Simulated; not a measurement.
# Ca2Cu4O6, PBE: a self-consistent calculation at fixed positions

Program: an electronic-structure code (development build), plane waves with its own PAW datasets. The cell is a slab in vacuum. It was generated, and needn't be a real material.

## Input

Lengths are in Å, energies in eV and positions fractional. Keys for the starting density, mixing and convergence are left out.

```yaml
crystal:
  lattice:
    - [9.611617, 0.0, 0.0]
    - [-0.109952, 4.021508, 0.0]
    - [0.0, 0.0, 14.900109]
  atoms:
    - { symbol: Ca, position: [0.262728, 0.260921, 0.139037] }
    - { symbol: Ca, position: [0.725494, 0.760358, 0.204713] }
    - { symbol: Cu, position: [0.06701, 0.775052, 0.015077] }
    - { symbol: Cu, position: [0.414722, 0.789412, 0.023063] }
    - { symbol: Cu, position: [0.573245, 0.24129, 0.089358] }
    - { symbol: Cu, position: [0.922268, 0.275927, 0.091216] }
    - { symbol: O, position: [0.06004, 0.27163, 0.027837] }
    - { symbol: O, position: [0.423587, 0.236204, 0.035863] }
    - { symbol: O, position: [0.575375, 0.75943, 0.083492] }
    - { symbol: O, position: [0.915994, 0.734365, 0.089384] }
    - { symbol: O, position: [0.245479, 0.779772, 0.197208] }
    - { symbol: O, position: [0.74864, 0.264615, 0.146121] }
kpoints:
  mp_grid: { grid: [2, 5, 1], shift: [0.0, 0.0, 0.0] }
magnetization:
  spin_polarized: false
scf:
  occupations: { method: gaussian, width: 0.2179 }
  lower_state_search: "off"
hamiltonian:
  pseudopotentials: { kind: paw }
  xc: pbe
basis:
  ecutwfc: 420
```

## Result

- Free energy: -33532.9158 eV per cell, -2794.4096 eV per atom (its zero depends on the PAW datasets)
- Energy extrapolated to zero smearing: -33532.8175 eV per cell
- Valence electrons: 132
- k-points at the start of the run: 6
- Spin: not polarised

Electrons near each atom are the smooth valence density's integral over a sphere (radii in Å: Ca 1.40, Cu 1.40, O 0.95). The spheres may overlap, only waves up to 11 Å⁻¹ are summed, and the values aren't ionic charges.

| Atom | Electrons |
|---|---|
| Ca 1 | 8.76 |
| Ca 2 | 8.63 |
| Cu 3 | 18.79 |
| Cu 4 | 19.13 |
| Cu 5 | 19.87 |
| Cu 6 | 20.02 |
| O 7 | 5.77 |
| O 8 | 5.83 |
| O 9 | 5.67 |
| O 10 | 5.64 |
| O 11 | 5.49 |
| O 12 | 5.74 |

Long-wave Fourier components of the smooth valence density, as its integral over the cell times exp(-iG·r), in electrons:

| h k l | d, Å | Re | Im |
|---|---|---|---|
| 0 0 1 | 14.900 | 105 | -60.1 |
| 1 0 0 | 9.608 | -1.13 | 0.20 |
| 1 0 1 | 8.075 | 9.11 | -1.51 |
| 1 0 -1 | 8.075 | -9.16 | -6.44 |
| 0 0 2 | 7.450 | 51.1 | -78.7 |
| 1 0 2 | 5.888 | 13.8 | -9.68 |
| 1 0 -2 | 5.888 | -10.0 | -15.7 |
| 0 0 3 | 4.967 | 13.0 | -60.3 |
| 2 0 0 | 4.804 | 25.8 | 2.34 |
| 2 0 1 | 4.572 | 35.5 | 8.27 |
| 2 0 -1 | 4.572 | 34.7 | -1.73 |
| 1 0 3 | 4.412 | 11.2 | -17.3 |
| 1 0 -3 | 4.412 | -6.25 | -22.1 |
| 2 0 2 | 4.037 | 49.9 | -6.07 |

This state isn't known to be the ground state.
